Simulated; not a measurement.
# Ag4I4, a composed functional +U: a self-consistent calculation at fixed positions

Program: an electronic-structure code (development build), plane waves with its own PAW datasets. The cell is a known structure type with other elements put in, at an estimated volume. It was generated, and needn't be a real material.

## Input

Lengths are in Å, energies in eV and positions fractional. Keys for the starting density, mixing and convergence are left out.

```yaml
crystal:
  lattice:
    - [4.397954, 0.0, 0.0]
    - [0.0, 4.397954, 0.0]
    - [0.0, 0.0, 13.881357]
  atoms:
    - { symbol: Ag, position: [0.0, 0.0, 0.0] }
    - { symbol: Ag, position: [0.5, 0.0, 0.5] }
    - { symbol: Ag, position: [0.5, 0.5, 0.0] }
    - { symbol: Ag, position: [0.0, 0.5, 0.5] }
    - { symbol: I, position: [0.25, 0.25, 0.153] }
    - { symbol: I, position: [0.25, 0.25, 0.653] }
    - { symbol: I, position: [0.75, 0.75, 0.347] }
    - { symbol: I, position: [0.75, 0.75, 0.847] }
kpoints:
  mp_grid: { grid: [4, 4, 2], shift: [0.5, 0.5, 0.5] }
magnetization:
  spin_polarized: false
scf:
  occupations: { method: fermi_dirac }
  lower_state_search: "off"
hamiltonian:
  pseudopotentials: { kind: paw }
  xc: { exchange: slater, correlation: lda }
  hubbard:
    projectors: all-electron-ortho-atomic
    sites: [{ species: I, l: p, u_eff: 5.37 }]
total_charge: -1
basis:
  ecutwfc: 420
```

## Result

- Free energy: -59242.3612 eV per cell, -7405.2951 eV per atom (its zero depends on the PAW datasets)
- Energy extrapolated to zero smearing: -59242.2775 eV per cell
- Valence electrons: 145
- k-points at the start of the run: 3
- Spin: not polarised

Electrons near each atom are the smooth valence density's integral over a sphere (radii in Å: Ag 1.40, I 1.40). The spheres may overlap, only waves up to 11 Å⁻¹ are summed, and the values aren't ionic charges.

| Atom | Electrons |
|---|---|
| Ag 1 | 18.04 |
| Ag 2 | 18.04 |
| Ag 3 | 18.04 |
| Ag 4 | 18.04 |
| I 5 | 15.24 |
| I 6 | 15.24 |
| I 7 | 15.24 |
| I 8 | 15.24 |

Eigenvalues of the Hubbard occupation matrices (for one spin):

- I 5 5p: 0.87 0.92 0.98
- I 6 5p: 0.87 0.92 0.98
- I 7 5p: 0.87 0.92 0.98
- I 8 5p: 0.87 0.92 0.98

Long-wave Fourier components of the smooth valence density, as its integral over the cell times exp(-iG·r), in electrons:

| h k l | d, Å | Re | Im |
|---|---|---|---|
| 0 0 2 | 6.941 | 48.4 | 0.00 |
| 0 1 2 | 3.715 | -44.7 | 0.00 |
| 0 1 -2 | 3.715 | 44.7 | 0.00 |
| 1 0 2 | 3.715 | -44.7 | 0.00 |
| 1 0 -2 | 3.715 | 44.7 | 0.00 |
| 0 0 4 | 3.470 | 20.5 | 0.00 |
| 1 1 0 | 3.110 | -41.7 | 0.00 |
| 1 -1 0 | 3.110 | 41.7 | 0.00 |
| 1 1 1 | 3.035 | 50.8 | 0.00 |
| 1 1 -1 | 3.035 | 50.8 | 0.00 |
| 1 -1 1 | 3.035 | 50.8 | 0.00 |
| 1 -1 -1 | 3.035 | 50.8 | 0.00 |
| 1 1 2 | 2.838 | 13.2 | 0.00 |
| 1 1 -2 | 2.838 | 13.2 | 0.00 |

This state isn't known to be the ground state.
